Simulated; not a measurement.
# B2Yb2Rh6, PBE: a self-consistent calculation at fixed positions

Program: an electronic-structure code (development build), plane waves with its own PAW datasets. The cell is strained, with displaced atoms. It was generated, and needn't be a real material.

## Input

Lengths are in Å, energies in eV and positions fractional. Keys for the starting density, mixing and convergence are left out.

```yaml
crystal:
  lattice:
    - [8.140856, -0.08063, -0.062943]
    - [-0.040315, 3.983877, 0.025315]
    - [-0.031472, 0.025315, 4.120848]
  atoms:
    - { symbol: B, position: [0.255045, 0.508226, 0.50152] }
    - { symbol: B, position: [0.749753, 0.497402, 0.491252] }
    - { symbol: Yb, position: [0.99636, 0.008759, 0.009591] }
    - { symbol: Yb, position: [0.509259, 0.013218, 0.993226] }
    - { symbol: Rh, position: [0.003929, 0.506533, 0.497178] }
    - { symbol: Rh, position: [0.499932, 0.507721, 0.490352] }
    - { symbol: Rh, position: [0.257123, 0.997803, 0.487786] }
    - { symbol: Rh, position: [0.752613, 0.990633, 0.488026] }
    - { symbol: Rh, position: [0.255177, 0.529452, 0.002061] }
    - { symbol: Rh, position: [0.740975, 0.481455, 0.998668] }
kpoints:
  mp_grid: { grid: [3, 5, 5], shift: [0.5, 0.5, 0.5] }
magnetization:
  spin_polarized: false
scf:
  occupations: { method: fermi_dirac }
  lower_state_search: "off"
hamiltonian:
  pseudopotentials: { kind: paw }
  xc: pbe
basis:
  ecutwfc: 420
```

## Result

- Free energy: -66324.0033 eV per cell, -6632.4003 eV per atom (its zero depends on the PAW datasets)
- Energy extrapolated to zero smearing: -66323.6913 eV per cell
- Valence electrons: 156
- k-points at the start of the run: 38
- Spin: not polarised

Electrons near each atom are the smooth valence density's integral over a sphere (radii in Å: B 1.15, Yb 1.40, Rh 1.40). The spheres may overlap, only waves up to 11 Å⁻¹ are summed, and the values aren't ionic charges.

| Atom | Electrons |
|---|---|
| B 1 | 3.84 |
| B 2 | 3.77 |
| Yb 3 | 22.27 |
| Yb 4 | 22.36 |
| Rh 5 | 16.61 |
| Rh 6 | 16.72 |
| Rh 7 | 16.71 |
| Rh 8 | 16.75 |
| Rh 9 | 16.61 |
| Rh 10 | 16.67 |

Long-wave Fourier components of the smooth valence density, as the integral over the cell of the density times exp(-iG·r), in electrons:

| h k l | d, Å | Re | Im |
|---|---|---|---|
| 1 0 0 | 8.139 | -1.93 | 1.42 |
| 0 0 1 | 4.120 | 8.17 | -3.53 |
| 2 0 0 | 4.069 | 8.15 | -0.90 |
| 0 1 0 | 3.983 | 8.40 | 0.44 |
| 1 0 -1 | 3.699 | -0.54 | 3.10 |
| 1 0 1 | 3.654 | -0.91 | 0.45 |
| 1 -1 0 | 3.606 | -2.53 | 1.23 |
| 1 1 0 | 3.550 | 4.18 | 2.06 |
| 2 0 -1 | 2.918 | 13.5 | -3.08 |
| 0 1 1 | 2.881 | 14.2 | -4.18 |
| 2 -1 0 | 2.875 | 13.8 | 3.85 |
| 2 0 1 | 2.874 | 13.9 | -1.88 |
| 0 1 -1 | 2.846 | 13.8 | -2.29 |
| 2 1 0 | 2.819 | 12.9 | -1.70 |

This state isn't known to be the ground state.
